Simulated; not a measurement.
# SmB6, PBE: a self-consistent calculation at fixed positions

Program: an electronic-structure code (development build), plane waves with its own PAW datasets. The cell matches entry 2104763 of the Crystallography Open Database, at 0.988 times its volume per atom.

## Input

Lengths are in Å, energies in eV and positions fractional. Keys for the starting density, mixing and convergence are left out.

```yaml
crystal:
  lattice:
    - [4.11530137, 0.0, 0.0]
    - [0.0, 4.11530137, 0.0]
    - [0.0, 0.0, 4.11530137]
  atoms:
    - { symbol: Sm, position: [0.5, 0.5, 0.5] }
    - { symbol: B, position: [0.0, 0.0, 0.2967] }
    - { symbol: B, position: [0.0, 0.0, 0.7033] }
    - { symbol: B, position: [0.2967, 0.0, 0.0] }
    - { symbol: B, position: [0.7033, 0.0, 0.0] }
    - { symbol: B, position: [0.0, 0.2967, 0.0] }
    - { symbol: B, position: [0.0, 0.7033, 0.0] }
kpoints:
  mp_grid: { grid: [5, 5, 5], shift: [0.5, 0.5, 0.5] }
magnetization:
  spin_polarized: true
scf:
  occupations: { method: fermi_dirac }
hamiltonian:
  pseudopotentials: { kind: paw }
  xc: pbe
basis:
  ecutwfc: 420
```

## Result

- Free energy: -9183.5264 eV per cell, -1311.9323 eV per atom (its zero depends on the PAW datasets)
- Energy extrapolated to zero smearing: -9183.4208 eV per cell
- Valence electrons: 34
- k-points at the start of the run: 10
- Spin: collinear
- Total spin moment of the cell: about 5.7 μB

Electrons near each atom are the smooth valence density's integral over a sphere (radii in Å: Sm 1.40, B 1.15). The spheres may overlap, only waves up to 11 Å⁻¹ are summed, and the values aren't ionic charges. The spin moments are the program's own, from other spheres that don't overlap.

| Atom | Electrons | Spin moment, μB |
|---|---|---|
| Sm 1 | 13.71 | 5.57 |
| B 2 | 3.67 | 0.00 |
| B 3 | 3.67 | 0.00 |
| B 4 | 3.67 | 0.00 |
| B 5 | 3.67 | 0.00 |
| B 6 | 3.67 | 0.00 |
| B 7 | 3.67 | 0.00 |

Long-wave Fourier components of the smooth valence density, as its integral over the cell times exp(-iG·r), in electrons:

| h k l | d, Å | Re | Im |
|---|---|---|---|
| 0 0 1 | 4.115 | -4.17 | 0.00 |
| 0 1 0 | 4.115 | -4.17 | 0.00 |
| 1 0 0 | 4.115 | -4.17 | 0.00 |
| 0 1 1 | 2.910 | 9.62 | 0.00 |
| 0 1 -1 | 2.910 | 9.62 | 0.00 |
| 1 0 1 | 2.910 | 9.62 | 0.00 |
| 1 0 -1 | 2.910 | 9.62 | 0.00 |
| 1 1 0 | 2.910 | 9.62 | 0.00 |
| 1 -1 0 | 2.910 | 9.62 | 0.00 |
| 1 1 1 | 2.376 | -8.42 | 0.00 |
| 1 1 -1 | 2.376 | -8.42 | 0.00 |
| 1 -1 1 | 2.376 | -8.42 | 0.00 |
| 1 -1 -1 | 2.376 | -8.42 | 0.00 |
| 0 0 2 | 2.058 | 6.87 | 0.00 |

This state isn't known to be the ground state. An open f shell has many self-consistent states, and a run often ends in a higher one.
